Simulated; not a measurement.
# V2O3, r2SCAN0: a self-consistent calculation at fixed positions

Program: an electronic-structure code (development build), plane waves with its own PAW datasets. The cell is a known structure type with other elements put in, at an estimated volume. It was generated, and needn't be a real material.

## Input

Lengths are in Å, energies in eV and positions fractional. Keys for the starting density, mixing and convergence are left out.

```yaml
crystal:
  lattice:
    - [3.290911, 0.0, 0.0]
    - [-1.645456, 2.850014, 0.0]
    - [0.0, 0.0, 5.139928]
  atoms:
    - { symbol: V, position: [0.3333, 0.6667, 0.25], spin: 2.0 }
    - { symbol: V, position: [0.6667, 0.3333, 0.75], spin: -2.0 }
    - { symbol: O, position: [0.25, 0.25, 0.0] }
    - { symbol: O, position: [0.75, 0.0, 0.0] }
    - { symbol: O, position: [0.0, 0.75, 0.0] }
kpoints:
  mp_grid: { grid: [6, 6, 4], shift: [0, 0, 0] }
magnetization:
  spin_polarized: true
scf:
  occupations: { method: fermi_dirac, width: 0.0409 }
hamiltonian:
  pseudopotentials: { kind: paw }
  xc: r2scan0
basis:
  ecutwfc: 500
```

## Result

- Free energy: -7518.6545 eV per cell, -1503.7309 eV per atom (its zero depends on the PAW datasets)
- Energy extrapolated to zero smearing: -7518.6545 eV per cell
- Valence electrons: 44
- k-points at the start of the run: 76
- Spin: collinear
- Total spin moment of the cell: about 0.0 μB

Electrons near each atom are the smooth valence density's integral over a sphere (radii in Å: V 1.40, O 0.95). The spheres may overlap, only waves up to 11 Å⁻¹ are summed, and the values aren't ionic charges. The spin moments are the program's own, from other spheres that don't overlap.

| Atom | Electrons | Spin moment, μB |
|---|---|---|
| V 1 | 13.56 | 1.66 |
| V 2 | 13.56 | -1.66 |
| O 3 | 6.30 | 0.00 |
| O 4 | 6.30 | 0.01 |
| O 5 | 6.30 | -0.01 |

Long-wave Fourier components of the smooth valence density, as the integral over the cell of the density times exp(-iG·r), in electrons:

| h k l | d, Å | Re | Im |
|---|---|---|---|
| 0 0 1 | 5.140 | 15.9 | 0.00 |
| 0 1 0 | 2.850 | -4.08 | 0.00 |
| 1 -1 0 | 2.850 | -4.09 | 0.00 |
| 1 0 0 | 2.850 | -4.08 | 0.00 |
| 0 0 2 | 2.570 | -3.22 | 0.00 |
| 0 1 1 | 2.493 | 16.1 | 0.00 |
| 0 1 -1 | 2.493 | -9.04 | 0.00 |
| 1 -1 1 | 2.493 | 16.1 | 0.00 |
| 1 -1 -1 | 2.493 | -9.04 | 0.00 |
| 1 0 1 | 2.493 | -9.04 | 0.00 |
| 1 0 -1 | 2.493 | 16.1 | 0.00 |
| 0 1 2 | 1.909 | 8.24 | 0.00 |
| 0 1 -2 | 1.909 | 8.01 | 0.00 |
| 1 -1 2 | 1.909 | 8.25 | 0.00 |

This state isn't known to be the ground state. A hybrid can settle in a wrong state on a partly filled d or f shell, so these values are doubtful.
